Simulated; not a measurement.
# AgCd, PBE: a self-consistent calculation at fixed positions

Program: an electronic-structure code (development build), plane waves with its own PAW datasets. The cell matches entry 9008796 of the Crystallography Open Database, at 1.044 times its volume per atom.

## Input

Lengths are in Å, energies in eV and positions fractional. Keys for the starting density, mixing and convergence are left out.

```yaml
crystal:
  lattice:
    - [3.378138, 0.0, 0.0]
    - [0.0, 3.378138, 0.0]
    - [0.0, 0.0, 3.378138]
  atoms:
    - { symbol: Ag, position: [0.0, 0.0, 0.0] }
    - { symbol: Cd, position: [0.5, 0.5, 0.5] }
kpoints:
  mp_grid: { grid: [5, 5, 5], shift: [0.0, 0.0, 0.0] }
magnetization:
  spin_polarized: false
scf:
  occupations: { method: fermi_dirac }
  lower_state_search: "off"
hamiltonian:
  pseudopotentials: { kind: paw }
  xc: pbe
basis:
  ecutwfc: 420
```

## Result

- Free energy: -15845.1673 eV per cell, -7922.5836 eV per atom (its zero depends on the PAW datasets)
- Energy extrapolated to zero smearing: -15845.1609 eV per cell
- Valence electrons: 39
- k-points at the start of the run: 10
- Spin: not polarised

Electrons near each atom are the smooth valence density's integral over a sphere (radii in Å: Ag 1.40, Cd 1.40). The spheres may overlap, only waves up to 11 Å⁻¹ are summed, and the values aren't ionic charges.

| Atom | Electrons |
|---|---|
| Ag 1 | 18.05 |
| Cd 2 | 18.75 |

Long-wave Fourier components of the smooth valence density, as its integral over the cell times exp(-iG·r), in electrons:

| h k l | d, Å | Re | Im |
|---|---|---|---|
| 0 0 1 | 3.378 | -0.81 | 0.00 |
| 0 1 0 | 3.378 | -0.81 | 0.00 |
| 1 0 0 | 3.378 | -0.81 | 0.00 |
| 0 1 1 | 2.389 | 21.5 | 0.00 |
| 0 1 -1 | 2.389 | 21.5 | 0.00 |
| 1 0 1 | 2.389 | 21.5 | 0.00 |
| 1 0 -1 | 2.389 | 21.5 | 0.00 |
| 1 1 0 | 2.389 | 21.5 | 0.00 |
| 1 -1 0 | 2.389 | 21.5 | 0.00 |
| 1 1 1 | 1.950 | -0.89 | 0.00 |
| 1 1 -1 | 1.950 | -0.89 | 0.00 |
| 1 -1 1 | 1.950 | -0.89 | 0.00 |
| 1 -1 -1 | 1.950 | -0.89 | 0.00 |
| 0 0 2 | 1.689 | 13.7 | 0.00 |

This state isn't known to be the ground state.
